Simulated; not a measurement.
# Rb4Sb2As4, r2SCAN: a self-consistent calculation at fixed positions

Program: an electronic-structure code (development build), plane waves with its own PAW datasets. The cell is a known structure type with other elements put in, at an estimated volume. It was generated, and needn't be a real material.

## Input

Lengths are in Å, energies in eV and positions fractional. Keys for the starting density, mixing and convergence are left out.

```yaml
crystal:
  lattice:
    - [0.0, 0.0, 6.884847]
    - [6.929476, -3.696316, 3.442423]
    - [6.929476, 3.696316, -3.442423]
  atoms:
    - { symbol: Rb, position: [0.3417, 0.0125, 0.6959] }
    - { symbol: Rb, position: [0.6583, 0.9875, 0.3041] }
    - { symbol: Rb, position: [0.1583, 0.6959, 0.0125] }
    - { symbol: Rb, position: [0.8417, 0.3041, 0.9875] }
    - { symbol: Sb, position: [0.25, 0.5, 0.5] }
    - { symbol: Sb, position: [0.75, 0.5, 0.5] }
    - { symbol: As, position: [0.3189, 0.7838, 0.4216] }
    - { symbol: As, position: [0.6811, 0.2162, 0.5784] }
    - { symbol: As, position: [0.1811, 0.4216, 0.7838] }
    - { symbol: As, position: [0.8189, 0.5784, 0.2162] }
kpoints:
  mp_grid: { grid: [4, 3, 3], shift: [0.5, 0.0, 0.0] }
magnetization:
  spin_polarized: false
scf:
  occupations: { method: fermi_dirac }
  lower_state_search: "off"
hamiltonian:
  pseudopotentials: { kind: paw }
  xc: r2scan
basis:
  ecutwfc: 500
```

## Result

- Free energy: -45571.8050 eV per cell, -4557.1805 eV per atom (its zero depends on the PAW datasets)
- Energy extrapolated to zero smearing: -45571.7185 eV per cell
- Valence electrons: 126
- k-points at the start of the run: 12
- Spin: not polarised

Electrons near each atom are the smooth valence density's integral over a sphere (radii in Å: Rb 1.40, Sb 1.40, As 1.40). The spheres may overlap, only waves up to 11 Å⁻¹ are summed, and the values aren't ionic charges.

| Atom | Electrons |
|---|---|
| Rb 1 | 7.47 |
| Rb 2 | 7.47 |
| Rb 3 | 7.47 |
| Rb 4 | 7.47 |
| Sb 5 | 13.22 |
| Sb 6 | 13.22 |
| As 7 | 14.10 |
| As 8 | 14.10 |
| As 9 | 14.10 |
| As 10 | 14.10 |

Long-wave Fourier components of the smooth valence density, as its integral over the cell times exp(-iG·r), in electrons:

| h k l | d, Å | Re | Im |
|---|---|---|---|
| 0 1 1 | 6.929 | 34.2 | 0.00 |
| 0 1 0 | 6.523 | -34.8 | 0.00 |
| 0 0 1 | 6.523 | -34.8 | 0.00 |
| 1 0 -2 | 4.075 | -23.5 | 0.00 |
| 1 2 0 | 4.075 | 23.5 | 0.00 |
| 1 1 1 | 4.075 | -23.5 | 0.00 |
| 1 -1 -1 | 4.075 | 23.5 | 0.00 |
| 0 1 2 | 3.918 | -24.9 | 0.00 |
| 0 2 1 | 3.918 | -24.9 | 0.00 |
| 0 1 -1 | 3.696 | -17.6 | 0.00 |
| 0 2 2 | 3.465 | -34.7 | 0.00 |
| 2 1 -1 | 3.442 | 44.2 | 0.00 |
| 0 2 0 | 3.261 | 12.9 | 0.00 |
| 0 0 2 | 3.261 | 12.9 | 0.00 |

This state isn't known to be the ground state.
